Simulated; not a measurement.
# Na6Al2P4, a composed functional +U: a self-consistent calculation at fixed positions

Program: an electronic-structure code (development build), plane waves with its own PAW datasets. The cell matches entry 8103898 of the Crystallography Open Database, at 1.047 times its volume per atom.

## Input

Lengths are in Å, energies in eV and positions fractional. Keys for the starting density, mixing and convergence are left out.

```yaml
crystal:
  lattice:
    - [0.0, 0.0, 6.171307]
    - [6.878108, 0.0, 0.0]
    - [3.439054, 6.699377, -3.085653]
  atoms:
    - { symbol: Na, position: [0.25, 0.5, 0.0] }
    - { symbol: Na, position: [0.75, 0.5, 0.0] }
    - { symbol: Al, position: [0.25, 0.0, 0.0] }
    - { symbol: Al, position: [0.75, 0.0, 0.0] }
    - { symbol: P, position: [0.10055, 0.09575, 0.2011] }
    - { symbol: P, position: [0.89945, 0.90425, 0.7989] }
    - { symbol: P, position: [0.39945, 0.29685, 0.7989] }
    - { symbol: P, position: [0.60055, 0.70315, 0.2011] }
    - { symbol: Na, position: [0.30794, 0.00409, 0.61588] }
    - { symbol: Na, position: [0.69206, 0.99591, 0.38412] }
    - { symbol: Na, position: [0.19206, 0.61997, 0.38412] }
    - { symbol: Na, position: [0.80794, 0.38003, 0.61588] }
kpoints:
  mp_grid: { grid: [3, 3, 3], shift: [0.0, 0.0, 0.0] }
magnetization:
  spin_polarized: false
scf:
  occupations: { method: fermi_dirac, width: 0.0298 }
  lower_state_search: "off"
hamiltonian:
  pseudopotentials: { kind: paw }
  xc: { exchange: { rpw86: 0.62, rpbe: 0.38 }, correlation: vwn5 }
  hubbard:
    projectors: all-electron-ortho-atomic
    sites: [{ species: P, l: p, u_eff: 2.12 }]
basis:
  ecutwfc: 420
```

## Result

- Free energy: -13271.0293 eV per cell, -1105.9191 eV per atom (its zero depends on the PAW datasets)
- Energy extrapolated to zero smearing: -13271.0293 eV per cell
- Valence electrons: 80
- k-points at the start of the run: 8
- Spin: not polarised

Electrons near each atom are the smooth valence density's integral over a sphere (radii in Å: Na 1.40, Al 1.40, P 1.39). The spheres may overlap, only waves up to 11 Å⁻¹ are summed, and the values aren't ionic charges.

| Atom | Electrons |
|---|---|
| Na 1 | 8.30 |
| Na 2 | 8.30 |
| Al 3 | 2.16 |
| Al 4 | 2.16 |
| P 5 | 4.64 |
| P 6 | 4.64 |
| P 7 | 4.64 |
| P 8 | 4.64 |
| Na 9 | 8.22 |
| Na 10 | 8.22 |
| Na 11 | 8.22 |
| Na 12 | 8.22 |

Eigenvalues of the Hubbard occupation matrices (for one spin):

- P 5 3p: 0.71 0.73 0.84
- P 6 3p: 0.71 0.73 0.84
- P 7 3p: 0.71 0.73 0.84
- P 8 3p: 0.71 0.73 0.84

Long-wave Fourier components of the smooth valence density, as the integral over the cell of the density times exp(-iG·r), in electrons:

| h k l | d, Å | Re | Im |
|---|---|---|---|
| 0 0 1 | 6.699 | 1.41 | 0.00 |
| 0 1 0 | 6.119 | -3.41 | 0.00 |
| 0 1 1 | 6.119 | -3.41 | 0.00 |
| 1 1 -1 | 3.788 | -7.14 | 0.00 |
| 1 -1 -2 | 3.788 | 7.14 | 0.00 |
| 1 1 1 | 3.788 | 7.14 | 0.00 |
| 1 -1 0 | 3.788 | -7.14 | 0.00 |
| 0 1 2 | 3.746 | -23.7 | 0.00 |
| 0 1 -1 | 3.746 | -23.7 | 0.00 |
| 0 2 1 | 3.439 | -12.1 | 0.00 |
| 0 0 2 | 3.350 | 10.8 | 0.00 |
| 2 0 -1 | 3.086 | 20.6 | 0.00 |
| 0 2 0 | 3.059 | 26.8 | 0.00 |
| 0 2 2 | 3.059 | 26.8 | 0.00 |

This state isn't known to be the ground state.
